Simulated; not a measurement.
# InLi2Au, a composed functional: a self-consistent calculation at fixed positions

Program: an electronic-structure code (development build), plane waves with its own PAW datasets. The cell is strained, with displaced atoms. It was generated, and needn't be a real material.

## Input

Lengths are in Å, energies in eV and positions fractional. Keys for the starting density, mixing and convergence are left out.

```yaml
crystal:
  lattice:
    - [-0.009833, 3.152174, 3.156982]
    - [3.378482, -0.156876, 3.304026]
    - [3.299528, 3.220263, -0.077922]
  atoms:
    - { symbol: In, position: [0.98447, 0.978987, 0.005642] }
    - { symbol: Li, position: [0.269236, 0.23551, 0.253433] }
    - { symbol: Au, position: [0.807959, 0.703737, 0.737684] }
    - { symbol: Li, position: [0.575018, 0.454603, 0.499199] }
kpoints:
  mp_grid: { grid: [3, 3, 3], shift: [0, 0, 0] }
magnetization:
  spin_polarized: false
scf:
  occupations: { method: fermi_dirac, width: 0.025 }
hamiltonian:
  pseudopotentials: { kind: paw }
  xc:
    exchange: pbe
    correlation: pbe
    exx: { coeff: 0.42, omega: 0.238 }
basis:
  ecutwfc: 420
```

## Result

The hybrid ran on the mesh above. Its free energy and density were then corrected to a 5×5×5 mesh, by adding the change that a PBE run showed between the two meshes.

- Free energy: -19170.1115 eV per cell, -4792.5279 eV per atom (its zero depends on the PAW datasets)
- Valence electrons: 38
- k-points at the start of the run: 14
- Spin: not polarised

Electrons near each atom are the smooth valence density's integral over a sphere (radii in Å: In 1.40, Li 1.40, Au 1.40). The spheres may overlap, only waves up to 11 Å⁻¹ are summed, and the values aren't ionic charges.

| Atom | Electrons |
|---|---|
| In 1 | 11.49 |
| Li 2 | 2.67 |
| Au 3 | 17.90 |
| Li 4 | 2.71 |

Long-wave Fourier components of the smooth valence density, as its integral over the cell times exp(-iG·r), in electrons:

| h k l | d, Å | Re | Im |
|---|---|---|---|
| 0 1 0 | 3.949 | 3.18 | 12.2 |
| 0 0 1 | 3.827 | 5.81 | 11.6 |
| 1 0 0 | 3.718 | 11.7 | 12.7 |
| 1 1 1 | 3.703 | 6.82 | -9.61 |
| 0 1 1 | 3.342 | -3.81 | -3.41 |
| 1 1 0 | 3.263 | -4.69 | 2.48 |
| 1 0 1 | 3.258 | -4.16 | 3.46 |
| 0 1 -1 | 2.389 | 17.9 | 3.54 |
| 1 -1 0 | 2.364 | 15.7 | -7.11 |
| 1 2 1 | 2.358 | 17.3 | 4.70 |
| 1 0 -1 | 2.312 | 16.6 | -3.86 |
| 1 1 2 | 2.304 | 17.5 | 1.21 |
| 2 1 1 | 2.231 | 15.9 | -2.56 |
| 0 2 1 | 2.046 | 7.73 | -3.98 |

This state isn't known to be the ground state.
